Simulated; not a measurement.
# Li, r2SCAN: a self-consistent calculation at fixed positions

Program: an electronic-structure code (development build), plane waves with its own PAW datasets. The system is an isolated atom, molecule or cluster in a periodic box.

## Input

Lengths are in Å, energies in eV and positions fractional. Keys for the starting density, mixing and convergence are left out.

```yaml
crystal:
  lattice:
    - [10.540351, 0.0, 0.0]
    - [0.0, 9.114089, 0.0]
    - [0.0, 0.0, 11.329135]
  atoms:
    - { symbol: Li, position: [0.621813, 0.068025, 0.891303] }
kpoints:
  mp_grid: { grid: [1, 1, 1], shift: [0.0, 0.0, 0.0] }
magnetization:
  spin_polarized: false
scf:
  occupations: { method: gaussian, width: 0.0106 }
  lower_state_search: "off"
hamiltonian:
  pseudopotentials: { kind: paw }
  xc: r2scan
basis:
  ecutwfc: 500
```

## Result

- Free energy: -203.2065 eV per cell, -203.2065 eV per atom (its zero depends on the PAW datasets)
- Energy extrapolated to zero smearing: -203.2035 eV per cell
- Valence electrons: 3
- k-points at the start of the run: 1
- Spin: not polarised

Electrons near each atom are the smooth valence density's integral over a sphere (radii in Å: Li 1.40). The spheres may overlap, only waves up to 11 Å⁻¹ are summed, and the values aren't ionic charges.

| Atom | Electrons |
|---|---|
| Li 1 | 2.18 |

Long-wave Fourier components of the smooth valence density, as its integral over the cell times exp(-iG·r), in electrons:

| h k l | d, Å | Re | Im |
|---|---|---|---|
| 0 0 1 | 11.329 | 2.13 | 1.73 |
| 1 0 0 | 10.540 | -1.95 | 1.87 |
| 0 1 0 | 9.114 | 2.37 | -1.08 |
| 1 0 1 | 7.717 | -2.51 | 0.21 |
| 1 0 -1 | 7.717 | -0.31 | 2.50 |
| 0 1 1 | 7.101 | 2.36 | 0.62 |
| 0 1 -1 | 7.101 | 1.08 | -2.19 |
| 1 1 0 | 6.894 | -0.89 | 2.24 |
| 1 -1 0 | 6.894 | -2.28 | 0.80 |
| 1 1 1 | 5.889 | -2.00 | 1.12 |
| 1 1 -1 | 5.889 | 0.69 | 2.19 |
| 1 -1 1 | 5.889 | -2.16 | -0.78 |
| 1 -1 -1 | 5.889 | -1.20 | 1.95 |
| 0 0 2 | 5.665 | 0.46 | 2.23 |

This state isn't known to be the ground state.
